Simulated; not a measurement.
# B10Tm5, r2SCAN +U: a self-consistent calculation at fixed positions

Program: an electronic-structure code (development build), plane waves with its own PAW datasets. The cell is a slab in vacuum. It was generated, and needn't be a real material.

## Input

Lengths are in Å, energies in eV and positions fractional. Keys for the starting density, mixing and convergence are left out.

```yaml
crystal:
  lattice:
    - [3.851777, 0.0, 0.0]
    - [-0.010819, 3.318145, 0.0]
    - [0.0, 0.0, 22.18324]
  atoms:
    - { symbol: B, position: [0.537699, 0.378831, 0.017074] }
    - { symbol: B, position: [0.473672, 0.875886, 0.156022] }
    - { symbol: B, position: [0.466932, 0.371867, 0.278874] }
    - { symbol: B, position: [0.45222, 0.89069, 0.414141] }
    - { symbol: B, position: [0.438331, 0.422066, 0.541852] }
    - { symbol: B, position: [0.499521, 0.940404, 0.063868] }
    - { symbol: B, position: [0.472547, 0.382563, 0.199978] }
    - { symbol: B, position: [0.462255, 0.917723, 0.329931] }
    - { symbol: B, position: [0.449739, 0.394526, 0.460085] }
    - { symbol: B, position: [0.416844, 0.905278, 0.589627] }
    - { symbol: Tm, position: [0.976728, 0.435114, 0.107769] }
    - { symbol: Tm, position: [0.935203, 0.916379, 0.234958] }
    - { symbol: Tm, position: [0.978169, 0.416661, 0.373419] }
    - { symbol: Tm, position: [0.959265, 0.901584, 0.501237] }
    - { symbol: Tm, position: [0.930441, 0.461321, 0.629999] }
kpoints:
  mp_grid: { grid: [5, 5, 1], shift: [0.5, 0.0, 0.0] }
magnetization:
  spin_polarized: false
scf:
  occupations: { method: fermi_dirac }
hamiltonian:
  pseudopotentials: { kind: paw }
  xc: r2scan
  hubbard:
    projectors: all-electron-ortho-atomic
    sites: [{ species: Tm, l: f, u_eff: 4.42 }]
basis:
  ecutwfc: 500
```

## Result

- Free energy: -66169.6404 eV per cell, -4411.3094 eV per atom (its zero depends on the PAW datasets)
- Energy extrapolated to zero smearing: -66169.4173 eV per cell
- Valence electrons: 145
- k-points at the start of the run: 13
- Spin: not polarised

Electrons near each atom are the smooth valence density's integral over a sphere (radii in Å: B 1.15, Tm 1.40). The spheres may overlap, only waves up to 11 Å⁻¹ are summed, and the values aren't ionic charges.

| Atom | Electrons |
|---|---|
| B 1 | 2.36 |
| B 2 | 2.85 |
| B 3 | 2.92 |
| B 4 | 2.91 |
| B 5 | 2.92 |
| B 6 | 2.72 |
| B 7 | 3.04 |
| B 8 | 2.81 |
| B 9 | 2.94 |
| B 10 | 2.75 |
| Tm 11 | 20.92 |
| Tm 12 | 21.02 |
| Tm 13 | 20.95 |
| Tm 14 | 21.00 |
| Tm 15 | 20.89 |

Eigenvalues of the Hubbard occupation matrices (for one spin):

- Tm 11 4f: 0.19 0.99 1.00 1.00 1.00 1.00 1.00
- Tm 12 4f: 0.17 0.99 1.00 1.00 1.00 1.00 1.00
- Tm 13 4f: 0.17 1.00 1.00 1.00 1.00 1.00 1.00
- Tm 14 4f: 0.16 0.99 1.00 1.00 1.00 1.00 1.00
- Tm 15 4f: 0.26 1.00 1.00 1.00 1.00 1.00 1.00

Long-wave Fourier components of the smooth valence density, as its integral over the cell times exp(-iG·r), in electrons:

| h k l | d, Å | Re | Im |
|---|---|---|---|
| 0 0 1 | 22.183 | -38.9 | -48.6 |
| 0 0 2 | 11.092 | 8.16 | -29.8 |
| 0 0 3 | 7.394 | -5.48 | 1.28 |
| 0 0 4 | 5.546 | -18.1 | -3.13 |
| 0 0 5 | 4.437 | -1.29 | -13.5 |
| 1 0 0 | 3.852 | 66.7 | 20.1 |
| 1 0 1 | 3.795 | -18.6 | -25.9 |
| 1 0 -1 | 3.795 | -26.4 | 14.7 |
| 0 0 6 | 3.697 | -3.84 | 2.47 |
| 1 0 2 | 3.639 | 9.57 | -19.0 |
| 1 0 -2 | 3.639 | -7.38 | 13.6 |
| 1 0 3 | 3.416 | -10.1 | -0.41 |
| 1 0 -3 | 3.416 | 2.60 | 2.12 |
| 0 1 0 | 3.318 | -17.0 | -1.38 |

This state isn't known to be the ground state.
